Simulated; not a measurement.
# BeBrF, r2SCAN: a self-consistent calculation at fixed positions

Program: an electronic-structure code (development build), plane waves with its own PAW datasets. The system is an isolated atom, molecule or cluster in a periodic box.

## Input

Lengths are in Å, energies in eV and positions fractional. Keys for the starting density, mixing and convergence are left out.

```yaml
crystal:
  lattice:
    - [10.210434, 0.0, 0.0]
    - [0.0, 9.336451, 0.0]
    - [0.0, 0.0, 9.947051]
  atoms:
    - { symbol: Be, position: [0.435320142, 0.573270107, 0.541029188], spin: 0.6667 }
    - { symbol: Br, position: [0.602182668, 0.426729893, 0.59069009], spin: 0.6667 }
    - { symbol: F, position: [0.397817332, 0.541707776, 0.40930991], spin: 0.6667 }
kpoints:
  mp_grid: { grid: [1, 1, 1], shift: [0.0, 0.0, 0.0] }
magnetization:
  spin_polarized: true
scf:
  occupations: { method: fermi_dirac }
hamiltonian:
  pseudopotentials: { kind: paw }
  xc: r2scan
basis:
  ecutwfc: 500
```

## Result

- Free energy: -3696.7156 eV per cell, -1232.2385 eV per atom (its zero depends on the PAW datasets)
- Energy extrapolated to zero smearing: -3696.7156 eV per cell
- Valence electrons: 16
- k-points at the start of the run: 1
- Spin: collinear, with every site's spin moment under 0.01 μB

Electrons near each atom are the smooth valence density's integral over a sphere (radii in Å: Be 1.31, Br 1.40, F 0.96). The spheres may overlap, only waves up to 11 Å⁻¹ are summed, and the values aren't ionic charges.

| Atom | Electrons |
|---|---|
| Be 1 | 3.28 |
| Br 2 | 6.04 |
| F 3 | 6.78 |

Long-wave Fourier components of the smooth valence density, as its integral over the cell times exp(-iG·r), in electrons:

| h k l | d, Å | Re | Im |
|---|---|---|---|
| 1 0 0 | 10.210 | -12.3 | -0.66 |
| 0 0 1 | 9.947 | -12.8 | 0.02 |
| 0 1 0 | 9.336 | -14.0 | -0.64 |
| 1 0 1 | 7.125 | 5.62 | 0.86 |
| 1 0 -1 | 7.125 | 14.0 | 0.69 |
| 1 1 0 | 6.890 | 13.5 | 1.44 |
| 1 -1 0 | 6.890 | 7.98 | 0.66 |
| 0 1 1 | 6.808 | 13.5 | 0.79 |
| 0 1 -1 | 6.808 | 8.82 | -0.07 |
| 1 1 1 | 5.664 | -8.89 | -1.48 |
| 1 1 -1 | 5.664 | -12.7 | -1.02 |
| 1 -1 1 | 5.664 | -0.93 | -1.46 |
| 1 -1 -1 | 5.664 | -11.9 | -0.24 |
| 2 0 0 | 5.105 | 4.12 | 1.81 |

This state isn't known to be the ground state.
